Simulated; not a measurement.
# Se6Nd2Ta2, PBE: a self-consistent calculation at fixed positions

Program: an electronic-structure code (development build), plane waves with its own PAW datasets. The cell is a known structure type with other elements put in, then strained and with its atoms displaced. It was generated, and needn't be a real material.

## Input

Lengths are in Å, energies in eV and positions fractional. Keys for the starting density, mixing and convergence are left out.

```yaml
crystal:
  lattice:
    - [4.024042, 0.036564, -0.023169]
    - [1.952412, -6.378678, -0.033898]
    - [0.057085, -0.033721, -9.794652]
  atoms:
    - { symbol: Se, position: [0.046659, 0.858329, 0.761383] }
    - { symbol: Se, position: [0.899317, 0.186964, 0.240886] }
    - { symbol: Nd, position: [0.00209, 0.016225, 0.993299] }
    - { symbol: Nd, position: [0.002648, 0.988547, 0.494346] }
    - { symbol: Se, position: [0.350484, 0.279367, 0.934145] }
    - { symbol: Se, position: [0.638076, 0.71759, 0.429173] }
    - { symbol: Se, position: [0.651562, 0.694411, 0.064859] }
    - { symbol: Se, position: [0.376976, 0.293051, 0.554958] }
    - { symbol: Ta, position: [0.758639, 0.504126, 0.751632] }
    - { symbol: Ta, position: [0.237417, 0.498478, 0.249961] }
kpoints:
  mp_grid: { grid: [5, 3, 2], shift: [0.5, 0.0, 0.0] }
magnetization:
  spin_polarized: false
scf:
  occupations: { method: fermi_dirac }
  lower_state_search: "off"
hamiltonian:
  pseudopotentials: { kind: paw }
  xc: pbe
basis:
  ecutwfc: 420
```

## Result

- Free energy: -67343.1716 eV per cell, -6734.3172 eV per atom (its zero depends on the PAW datasets)
- Energy extrapolated to zero smearing: -67342.5160 eV per cell
- Valence electrons: 150
- k-points at the start of the run: 16
- Spin: not polarised

Electrons near each atom are the smooth valence density's integral over a sphere (radii in Å: Se 1.40, Nd 1.40, Ta 1.40). The spheres may overlap, only waves up to 11 Å⁻¹ are summed, and the values aren't ionic charges.

| Atom | Electrons |
|---|---|
| Se 1 | 15.17 |
| Se 2 | 15.17 |
| Nd 3 | 11.83 |
| Nd 4 | 11.68 |
| Se 5 | 15.10 |
| Se 6 | 15.05 |
| Se 7 | 14.96 |
| Se 8 | 14.97 |
| Ta 9 | 10.60 |
| Ta 10 | 10.65 |

Long-wave Fourier components of the smooth valence density, as its integral over the cell times exp(-iG·r), in electrons:

| h k l | d, Å | Re | Im |
|---|---|---|---|
| 0 0 1 | 9.794 | 1.96 | -1.25 |
| 0 1 0 | 6.396 | 1.56 | -2.70 |
| 0 1 1 | 5.373 | -2.65 | 2.28 |
| 0 1 -1 | 5.338 | 2.91 | -6.33 |
| 0 0 2 | 4.897 | 11.5 | 4.22 |
| 0 1 2 | 3.902 | 9.97 | 2.97 |
| 0 1 -2 | 3.875 | 14.4 | -3.75 |
| 1 0 0 | 3.858 | 8.58 | 4.44 |
| 1 1 0 | 3.818 | 7.14 | -0.01 |
| 1 0 1 | 3.601 | 13.5 | 2.02 |
| 1 0 -1 | 3.579 | -6.21 | -2.05 |
| 1 1 1 | 3.573 | -13.1 | -3.41 |
| 1 1 -1 | 3.541 | 12.3 | -4.15 |
| 0 0 3 | 3.265 | -5.60 | -0.92 |

This state isn't known to be the ground state.
